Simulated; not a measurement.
# Te2Rb4O6, a composed functional: a self-consistent calculation at fixed positions

Program: an electronic-structure code (development build), plane waves with its own PAW datasets. The cell is strained, with displaced atoms. It was generated, and needn't be a real material.

## Input

Lengths are in Å, energies in eV and positions fractional. Keys for the starting density, mixing and convergence are left out.

```yaml
crystal:
  lattice:
    - [-0.020881, 6.542979, -0.02722]
    - [5.686129, -3.289599, 0.013039]
    - [0.000761, 0.031463, -7.543089]
  atoms:
    - { symbol: Te, position: [0.332965, 0.679937, 0.648297] }
    - { symbol: Te, position: [0.663985, 0.321924, 0.350708] }
    - { symbol: Rb, position: [0.669788, 0.335227, 0.876253] }
    - { symbol: Rb, position: [0.333253, 0.667283, 0.127151] }
    - { symbol: O, position: [0.761798, 0.52883, 0.551095] }
    - { symbol: O, position: [0.233259, 0.46987, 0.459897] }
    - { symbol: Rb, position: [0.005825, 0.014719, 0.493469] }
    - { symbol: Rb, position: [0.992455, 0.999762, 0.99492] }
    - { symbol: O, position: [0.182692, 0.799704, 0.789192] }
    - { symbol: O, position: [0.377311, 0.204737, 0.222861] }
    - { symbol: O, position: [0.813953, 0.192404, 0.223693] }
    - { symbol: O, position: [0.62499, 0.813388, 0.781319] }
kpoints:
  mp_grid: { grid: [3, 3, 3], shift: [0.0, 0.0, 0.0] }
magnetization:
  spin_polarized: false
scf:
  occupations: { method: fermi_dirac, width: 0.0284 }
  lower_state_search: "off"
hamiltonian:
  pseudopotentials: { kind: paw }
  xc: { exchange: b88, correlation: lyp }
basis:
  ecutwfc: 420
```

## Result

- Free energy: -30525.5459 eV per cell, -2543.7955 eV per atom (its zero depends on the PAW datasets)
- Energy extrapolated to zero smearing: -30525.5356 eV per cell
- Valence electrons: 104
- k-points at the start of the run: 14
- Spin: not polarised

Electrons near each atom are the smooth valence density's integral over a sphere (radii in Å: Te 1.40, Rb 1.40, O 0.95). The spheres may overlap, only waves up to 11 Å⁻¹ are summed, and the values aren't ionic charges.

| Atom | Electrons |
|---|---|
| Te 1 | 14.77 |
| Te 2 | 14.76 |
| Rb 3 | 7.46 |
| Rb 4 | 7.46 |
| O 5 | 5.61 |
| O 6 | 5.67 |
| Rb 7 | 7.50 |
| Rb 8 | 7.50 |
| O 9 | 5.68 |
| O 10 | 5.65 |
| O 11 | 5.69 |
| O 12 | 5.63 |

Long-wave Fourier components of the smooth valence density, as its integral over the cell times exp(-iG·r), in electrons:

| h k l | d, Å | Re | Im |
|---|---|---|---|
| 0 0 1 | 7.543 | -13.0 | 0.02 |
| 1 -1 0 | 5.684 | -10.4 | 0.82 |
| 0 1 0 | 5.676 | -8.03 | -0.64 |
| 1 0 0 | 5.653 | -8.89 | 0.18 |
| 1 -1 1 | 4.555 | -6.06 | -1.00 |
| 1 0 1 | 4.540 | 9.64 | 0.92 |
| 0 1 1 | 4.536 | -17.4 | 1.02 |
| 0 1 -1 | 4.535 | 44.6 | 0.99 |
| 1 -1 -1 | 4.524 | 9.60 | 0.44 |
| 1 0 -1 | 4.508 | -6.67 | 0.22 |
| 0 0 2 | 3.771 | -6.09 | 1.14 |
| 1 -2 0 | 3.284 | 36.5 | 2.76 |
| 2 -1 0 | 3.271 | 30.2 | 0.81 |
| 1 1 0 | 3.266 | 36.4 | 0.33 |

This state isn't known to be the ground state.
